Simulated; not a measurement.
# Sm2S2, r2SCAN: a self-consistent calculation at fixed positions

Program: an electronic-structure code (development build), plane waves with its own PAW datasets. The cell matches entry 9008719 of the Crystallography Open Database, at 1.041 times its volume per atom.

## Input

Lengths are in Å, energies in eV and positions fractional. Keys for the starting density, mixing and convergence are left out.

```yaml
crystal:
  lattice:
    - [0.0, 6.05089519, 6.05089519]
    - [3.0254476, 0.0, 3.0254476]
    - [3.0254476, 3.0254476, 0.0]
  atoms:
    - { symbol: Sm, position: [0.0, 0.0, 0.0], spin: 5.0 }
    - { symbol: Sm, position: [0.5, 0.0, 0.0], spin: 5.0 }
    - { symbol: S, position: [0.25, 0.5, 0.5] }
    - { symbol: S, position: [0.75, 0.5, 0.5] }
kpoints:
  mp_grid: { grid: [3, 5, 5], shift: [0.5, 0.0, 0.0] }
magnetization:
  spin_polarized: true
scf:
  occupations: { method: fermi_dirac }
hamiltonian:
  pseudopotentials: { kind: paw }
  xc: r2scan
basis:
  ecutwfc: 500
```

## Result

- Free energy: -18337.8015 eV per cell, -4584.4504 eV per atom (its zero depends on the PAW datasets)
- Energy extrapolated to zero smearing: -18337.7347 eV per cell
- Valence electrons: 44
- k-points at the start of the run: 38 (the crystal's symmetry wasn't imposed)
- Spin: collinear
- Total spin moment of the cell: about 11.8 μB

Electrons near each atom are the smooth valence density's integral over a sphere (radii in Å: Sm 1.40, S 1.32). The spheres may overlap, only waves up to 11 Å⁻¹ are summed, and the values aren't ionic charges. The spin moments are the program's own, from other spheres that don't overlap.

| Atom | Electrons | Spin moment, μB |
|---|---|---|
| Sm 1 | 13.70 | 5.75 |
| Sm 2 | 13.70 | 5.74 |
| S 3 | 5.37 | -0.06 |
| S 4 | 5.37 | -0.06 |

Long-wave Fourier components of the smooth valence density, as its integral over the cell times exp(-iG·r), in electrons:

| h k l | d, Å | Re | Im |
|---|---|---|---|
| 0 0 1 | 3.494 | 13.2 | 0.00 |
| 0 1 0 | 3.494 | 13.2 | 0.00 |
| 2 1 1 | 3.494 | 13.2 | 0.00 |
| 2 0 0 | 3.494 | 13.2 | 0.00 |
| 0 1 1 | 3.025 | 23.2 | 0.00 |
| 2 0 1 | 3.025 | 23.2 | 0.00 |
| 2 1 0 | 3.025 | 23.2 | 0.00 |
| 2 2 1 | 2.139 | 13.8 | 0.00 |
| 0 1 -1 | 2.139 | 13.8 | 0.00 |
| 2 1 2 | 2.139 | 13.8 | 0.00 |
| 2 0 -1 | 2.139 | 13.8 | 0.00 |
| 2 -1 0 | 2.139 | 13.8 | 0.00 |
| 4 1 1 | 2.139 | 13.8 | 0.00 |
| 3 1 2 | 2.046 | 0.02 | 0.00 |

This state isn't known to be the ground state. An open f shell has many self-consistent states, and a run often ends in a higher one.
